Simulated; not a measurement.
# Se4S4GaSrCu2, PBE: a self-consistent calculation at fixed positions

Program: an electronic-structure code (development build), plane waves with its own PAW datasets. The cell is a stack of two films. It was generated, and needn't be a real material.

## Input

Lengths are in Å, energies in eV and positions fractional. Keys for the starting density, mixing and convergence are left out.

```yaml
crystal:
  lattice:
    - [4.077261, -0.006687, 0.005915]
    - [2.04442, -3.505852, 0.015129]
    - [0.026235, -0.062336, 17.635401]
  atoms:
    - { symbol: Se, position: [0.518581, 0.895813, 0.118095] }
    - { symbol: Se, position: [0.85967, 0.264781, 0.27585] }
    - { symbol: Se, position: [0.209213, 0.595894, 0.442962] }
    - { symbol: Se, position: [0.506147, 0.911298, 0.585032] }
    - { symbol: S, position: [0.858895, 0.223505, 0.038189] }
    - { symbol: S, position: [0.238531, 0.561025, 0.194126] }
    - { symbol: S, position: [0.517431, 0.923282, 0.361768] }
    - { symbol: S, position: [0.86281, 0.280704, 0.506023] }
    - { symbol: Ga, position: [0.792231, 0.60523, 0.729835] }
    - { symbol: Sr, position: [0.122637, 0.018086, 0.888644] }
    - { symbol: Cu, position: [0.402557, 0.324547, 0.74912] }
    - { symbol: Cu, position: [0.085094, 0.946499, 0.70548] }
kpoints:
  mp_grid: { grid: [5, 5, 1], shift: [0.5, 0.0, 0.0] }
magnetization:
  spin_polarized: false
scf:
  occupations: { method: fermi_dirac }
  lower_state_search: "off"
hamiltonian:
  pseudopotentials: { kind: paw }
  xc: pbe
basis:
  ecutwfc: 420
```

## Result

- Free energy: -46059.2567 eV per cell, -3838.2714 eV per atom (its zero depends on the PAW datasets)
- Energy extrapolated to zero smearing: -46059.1570 eV per cell
- Valence electrons: 149
- k-points at the start of the run: 13
- Spin: not polarised

Electrons near each atom are the smooth valence density's integral over a sphere (radii in Å: Se 1.40, S 1.32, Ga 1.40, Sr 1.40, Cu 1.40). The spheres may overlap, only waves up to 11 Å⁻¹ are summed, and the values aren't ionic charges.

| Atom | Electrons |
|---|---|
| Se 1 | 14.66 |
| Se 2 | 14.71 |
| Se 3 | 14.81 |
| Se 4 | 14.81 |
| S 5 | 5.14 |
| S 6 | 5.08 |
| S 7 | 5.04 |
| S 8 | 5.14 |
| Ga 9 | 12.48 |
| Sr 10 | 8.02 |
| Cu 11 | 18.88 |
| Cu 12 | 18.82 |

Long-wave Fourier components of the smooth valence density, as its integral over the cell times exp(-iG·r), in electrons:

| h k l | d, Å | Re | Im |
|---|---|---|---|
| 0 0 1 | 17.635 | -20.7 | 21.0 |
| 0 0 2 | 8.818 | -33.4 | -19.0 |
| 0 0 3 | 5.878 | 4.43 | -33.2 |
| 0 0 4 | 4.409 | 22.7 | 12.9 |
| 1 1 0 | 3.529 | 3.50 | -9.17 |
| 0 0 5 | 3.527 | -29.3 | 17.5 |
| 1 0 0 | 3.519 | -4.62 | -9.47 |
| 0 1 0 | 3.502 | 13.7 | 1.31 |
| 1 1 1 | 3.464 | -8.79 | -7.86 |
| 1 1 -1 | 3.456 | 6.35 | -7.01 |
| 1 0 -1 | 3.451 | -14.3 | 6.31 |
| 1 0 1 | 3.450 | 11.7 | 7.03 |
| 0 1 1 | 3.440 | 4.24 | -1.03 |
| 0 1 -1 | 3.431 | 9.41 | -14.1 |

This state isn't known to be the ground state.
